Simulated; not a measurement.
# N2Sm3S3, a composed functional: a self-consistent calculation at fixed positions

Program: an electronic-structure code (development build), plane waves with its own PAW datasets. The cell is a crystal's, with a point defect. It was generated, and needn't be a real material.

## Input

Lengths are in Å, energies in eV and positions fractional. Keys for the starting density, mixing and convergence are left out.

```yaml
crystal:
  lattice:
    - [0.032079, 3.761016, 0.094702]
    - [6.75141, -1.826518, -0.027985]
    - [0.158514, 1.693131, -7.745677]
  atoms:
    - { symbol: "N", position: [0.302076, 0.950892, 0.361305] }
    - { symbol: "N", position: [0.761895, 0.081415, 0.634968] }
    - { symbol: Sm, position: [0.314896, 0.730052, 0.126726] }
    - { symbol: S, position: [0.379973, 0.574927, 0.778574] }
    - { symbol: S, position: [0.612619, 0.441084, 0.197216] }
    - { symbol: S, position: [0.975162, 0.984663, 0.010954] }
    - { symbol: Sm, position: [0.088139, 0.851813, 0.629284] }
    - { symbol: Sm, position: [0.864599, 0.16033, 0.376392] }
kpoints:
  mp_grid: { grid: [5, 3, 3], shift: [0.0, 0.0, 0.0] }
magnetization:
  spin_polarized: false
scf:
  occupations: { method: fermi_dirac }
  lower_state_search: "off"
hamiltonian:
  pseudopotentials: { kind: paw }
  xc: { exchange: { b88: 0.74, rpbe: 0.26 }, correlation: lda }
basis:
  ecutwfc: 420
```

## Result

- Free energy: -28564.4912 eV per cell, -3570.5614 eV per atom (its zero depends on the PAW datasets)
- Energy extrapolated to zero smearing: -28563.8648 eV per cell
- Valence electrons: 76
- k-points at the start of the run: 23
- Spin: not polarised

Electrons near each atom are the smooth valence density's integral over a sphere (radii in Å: N 1.02, Sm 1.40, S 1.32). The spheres may overlap, only waves up to 11 Å⁻¹ are summed, and the values aren't ionic charges.

| Atom | Electrons |
|---|---|
| N 1 | 4.84 |
| N 2 | 4.72 |
| Sm 3 | 13.73 |
| S 4 | 5.19 |
| S 5 | 5.34 |
| S 6 | 5.29 |
| Sm 7 | 13.81 |
| Sm 8 | 13.90 |

Long-wave Fourier components of the smooth valence density, as its integral over the cell times exp(-iG·r), in electrons:

| h k l | d, Å | Re | Im |
|---|---|---|---|
| 0 0 1 | 7.786 | -8.05 | -9.95 |
| 0 1 0 | 6.766 | 18.2 | 13.0 |
| 0 1 1 | 5.148 | -20.6 | 11.2 |
| 0 1 -1 | 5.067 | -7.29 | 8.88 |
| 0 0 2 | 3.893 | -4.69 | -12.2 |
| 1 0 0 | 3.576 | 8.34 | -6.28 |
| 1 -1 0 | 3.552 | -8.36 | 5.47 |
| 1 0 1 | 3.508 | -9.38 | -2.06 |
| 1 -1 1 | 3.472 | 8.37 | 11.4 |
| 0 1 2 | 3.398 | 28.6 | 0.43 |
| 0 2 0 | 3.383 | -3.65 | -2.60 |
| 0 1 -2 | 3.351 | -14.0 | -2.19 |
| 0 2 1 | 3.121 | -6.59 | 5.24 |
| 0 2 -1 | 3.085 | 4.30 | -5.54 |

This state isn't known to be the ground state.
